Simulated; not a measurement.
# Fe2Ga, r2SCAN: a self-consistent calculation at fixed positions

Program: an electronic-structure code (development build), plane waves with its own PAW datasets. The cell is a crystal's, with a point defect. It was generated, and needn't be a real material.

## Input

Lengths are in Å, energies in eV and positions fractional. Keys for the starting density, mixing and convergence are left out.

```yaml
crystal:
  lattice:
    - [3.541774, 0.005844, 0.008972]
    - [0.005844, 3.512873, -0.009165]
    - [0.008972, -0.009165, 3.574201]
  atoms:
    - { symbol: Fe, position: [0.50421, 0.008288, 0.444021] }
    - { symbol: Fe, position: [0.485792, 0.479469, 0.028338] }
    - { symbol: Ga, position: [0.995994, 0.023173, 0.965864] }
kpoints:
  mp_grid: { grid: [5, 5, 5], shift: [0.5, 0.5, 0.0] }
magnetization:
  spin_polarized: false
scf:
  occupations: { method: gaussian, width: 0.032 }
  lower_state_search: "off"
hamiltonian:
  pseudopotentials: { kind: paw }
  xc: r2scan
basis:
  ecutwfc: 500
```

## Result

- Free energy: -12758.4491 eV per cell, -4252.8164 eV per atom (its zero depends on the PAW datasets)
- Energy extrapolated to zero smearing: -12758.4472 eV per cell
- Valence electrons: 45
- k-points at the start of the run: 63
- Spin: not polarised

Electrons near each atom are the smooth valence density's integral over a sphere (radii in Å: Fe 1.40, Ga 1.40). The spheres may overlap, only waves up to 11 Å⁻¹ are summed, and the values aren't ionic charges.

| Atom | Electrons |
|---|---|
| Fe 1 | 15.84 |
| Fe 2 | 15.87 |
| Ga 3 | 12.41 |

Long-wave Fourier components of the smooth valence density, as its integral over the cell times exp(-iG·r), in electrons:

| h k l | d, Å | Re | Im |
|---|---|---|---|
| 0 0 1 | 3.574 | 10.2 | -4.47 |
| 1 0 0 | 3.542 | -14.9 | -0.53 |
| 0 1 0 | 3.513 | 9.78 | -3.72 |
| 1 0 1 | 2.522 | 7.39 | 6.16 |
| 0 1 -1 | 2.512 | -11.4 | -1.96 |
| 1 0 -1 | 2.509 | 7.58 | -8.02 |
| 0 1 1 | 2.499 | -11.6 | -2.00 |
| 1 1 0 | 2.498 | 7.80 | 2.04 |
| 1 -1 0 | 2.490 | 7.92 | 0.68 |
| 1 -1 1 | 2.050 | 22.9 | 3.96 |
| 1 1 -1 | 2.048 | 22.4 | -2.58 |
| 1 1 1 | 2.047 | 23.8 | 3.31 |
| 1 -1 -1 | 2.036 | 23.5 | -1.85 |
| 0 0 2 | 1.787 | 18.4 | 4.84 |

This state isn't known to be the ground state.
